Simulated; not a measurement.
# GdB2Co3, PBE: a self-consistent calculation at fixed positions

Program: an electronic-structure code (development build), plane waves with its own PAW datasets. The cell is a known structure type with other elements put in, then strained and with its atoms displaced. It was generated, and needn't be a real material.

## Input

Lengths are in Å, energies in eV and positions fractional. Keys for the starting density, mixing and convergence are left out.

```yaml
crystal:
  lattice:
    - [2.52873, 4.382612, -0.002352]
    - [-2.604243, 4.426209, 0.03967]
    - [-0.025419, 0.013033, 3.093618]
  atoms:
    - { symbol: Gd, position: [0.00816, 0.974637, 0.946877] }
    - { symbol: B, position: [0.317629, 0.375842, 0.982224] }
    - { symbol: B, position: [0.679423, 0.678427, 0.968977] }
    - { symbol: Co, position: [0.51211, 0.501363, 0.491164] }
    - { symbol: Co, position: [0.51481, 0.991552, 0.502123] }
    - { symbol: Co, position: [0.008557, 0.500265, 0.439023] }
kpoints:
  mp_grid: { grid: [4, 4, 6], shift: [0.0, 0.5, 0.5] }
magnetization:
  spin_polarized: false
scf:
  occupations: { method: fermi_dirac }
  lower_state_search: "off"
hamiltonian:
  pseudopotentials: { kind: paw }
  xc: pbe
basis:
  ecutwfc: 420
```

## Result

- Free energy: -25017.7700 eV per cell, -4169.6283 eV per atom (its zero depends on the PAW datasets)
- Energy extrapolated to zero smearing: -25017.3276 eV per cell
- Valence electrons: 75
- k-points at the start of the run: 48
- Spin: not polarised

Electrons near each atom are the smooth valence density's integral over a sphere (radii in Å: Gd 1.40, B 1.15, Co 1.39). The spheres may overlap, only waves up to 11 Å⁻¹ are summed, and the values aren't ionic charges.

| Atom | Electrons |
|---|---|
| Gd 1 | 16.00 |
| B 2 | 2.91 |
| B 3 | 2.94 |
| Co 4 | 17.17 |
| Co 5 | 17.09 |
| Co 6 | 17.30 |

Long-wave Fourier components of the smooth valence density, as its integral over the cell times exp(-iG·r), in electrons:

| h k l | d, Å | Re | Im |
|---|---|---|---|
| 0 1 0 | 4.467 | -3.61 | 3.57 |
| 1 1 0 | 4.404 | -3.16 | 1.98 |
| 1 0 0 | 4.402 | -2.71 | 0.97 |
| 0 0 1 | 3.093 | -24.4 | -1.33 |
| 1 2 0 | 2.567 | -0.98 | 1.93 |
| 1 -1 0 | 2.566 | -0.72 | 0.04 |
| 0 1 1 | 2.565 | 17.4 | 8.71 |
| 1 0 -1 | 2.543 | 20.0 | -0.76 |
| 1 1 1 | 2.541 | 18.0 | 7.26 |
| 2 1 0 | 2.530 | -0.58 | 1.77 |
| 0 1 -1 | 2.522 | 18.3 | -7.02 |
| 1 1 -1 | 2.522 | 18.1 | -5.25 |
| 1 0 1 | 2.519 | 19.6 | -2.86 |
| 0 2 0 | 2.234 | 38.0 | 3.47 |

This state isn't known to be the ground state.
